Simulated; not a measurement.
# Fe2F6La2, PBEsol: a self-consistent calculation at fixed positions

Program: an electronic-structure code (development build), plane waves with its own PAW datasets. The cell is a known structure type with other elements put in, at an estimated volume. It was generated, and needn't be a real material.

## Input

Lengths are in Å, energies in eV and positions fractional. Keys for the starting density, mixing and convergence are left out.

```yaml
crystal:
  lattice:
    - [4.02860744, 0.0, 4.02860744]
    - [0.0, 4.02860744, 0.0]
    - [4.02860744, 0.0, -4.02860744]
  atoms:
    - { symbol: Fe, position: [0.0, 0.5, 0.5] }
    - { symbol: Fe, position: [0.5, 0.5, 0.0] }
    - { symbol: F, position: [0.25, 0.5, 0.25] }
    - { symbol: F, position: [0.75, 0.5, 0.75] }
    - { symbol: F, position: [0.25, 0.5, 0.75] }
    - { symbol: F, position: [0.75, 0.5, 0.25] }
    - { symbol: F, position: [0.0, 0.0, 0.5] }
    - { symbol: F, position: [0.5, 0.0, 0.0] }
    - { symbol: La, position: [0.0, 0.0, 0.0] }
    - { symbol: La, position: [0.5, 0.0, 0.5] }
kpoints:
  mp_grid: { grid: [3, 5, 3], shift: [0.0, 0.5, 0.0] }
magnetization:
  spin_polarized: false
scf:
  occupations: { method: fermi_dirac }
hamiltonian:
  pseudopotentials: { kind: paw }
  xc: pbesol
basis:
  ecutwfc: 420
```

## Result

- Free energy: -26023.8166 eV per cell, -2602.3817 eV per atom (its zero depends on the PAW datasets)
- Energy extrapolated to zero smearing: -26023.6264 eV per cell
- Valence electrons: 96
- k-points at the start of the run: 9
- Spin: not polarised

Electrons near each atom are the smooth valence density's integral over a sphere (radii in Å: Fe 1.40, F 0.96, La 1.40). The spheres may overlap, only waves up to 11 Å⁻¹ are summed, and the values aren't ionic charges.

| Atom | Electrons |
|---|---|
| Fe 1 | 16.19 |
| Fe 2 | 16.19 |
| F 3 | 6.71 |
| F 4 | 6.71 |
| F 5 | 6.71 |
| F 6 | 6.71 |
| F 7 | 6.71 |
| F 8 | 6.71 |
| La 9 | 8.18 |
| La 10 | 8.18 |

Long-wave Fourier components of the smooth valence density, as its integral over the cell times exp(-iG·r), in electrons:

| h k l | d, Å | Re | Im |
|---|---|---|---|
| 0 1 0 | 4.029 | -26.5 | 0.00 |
| 1 0 1 | 4.029 | -26.5 | 0.00 |
| 1 0 -1 | 4.029 | -26.5 | 0.00 |
| 0 0 2 | 2.849 | 19.2 | 0.00 |
| 1 1 1 | 2.849 | 19.2 | 0.00 |
| 1 1 -1 | 2.849 | 19.2 | 0.00 |
| 1 -1 1 | 2.849 | 19.2 | 0.00 |
| 1 -1 -1 | 2.849 | 19.2 | 0.00 |
| 2 0 0 | 2.849 | 19.2 | 0.00 |
| 0 1 2 | 2.326 | 12.7 | 0.00 |
| 0 1 -2 | 2.326 | 12.7 | 0.00 |
| 2 1 0 | 2.326 | 12.7 | 0.00 |
| 2 -1 0 | 2.326 | 12.7 | 0.00 |
| 0 2 0 | 2.014 | 44.0 | 0.00 |

This state isn't known to be the ground state.
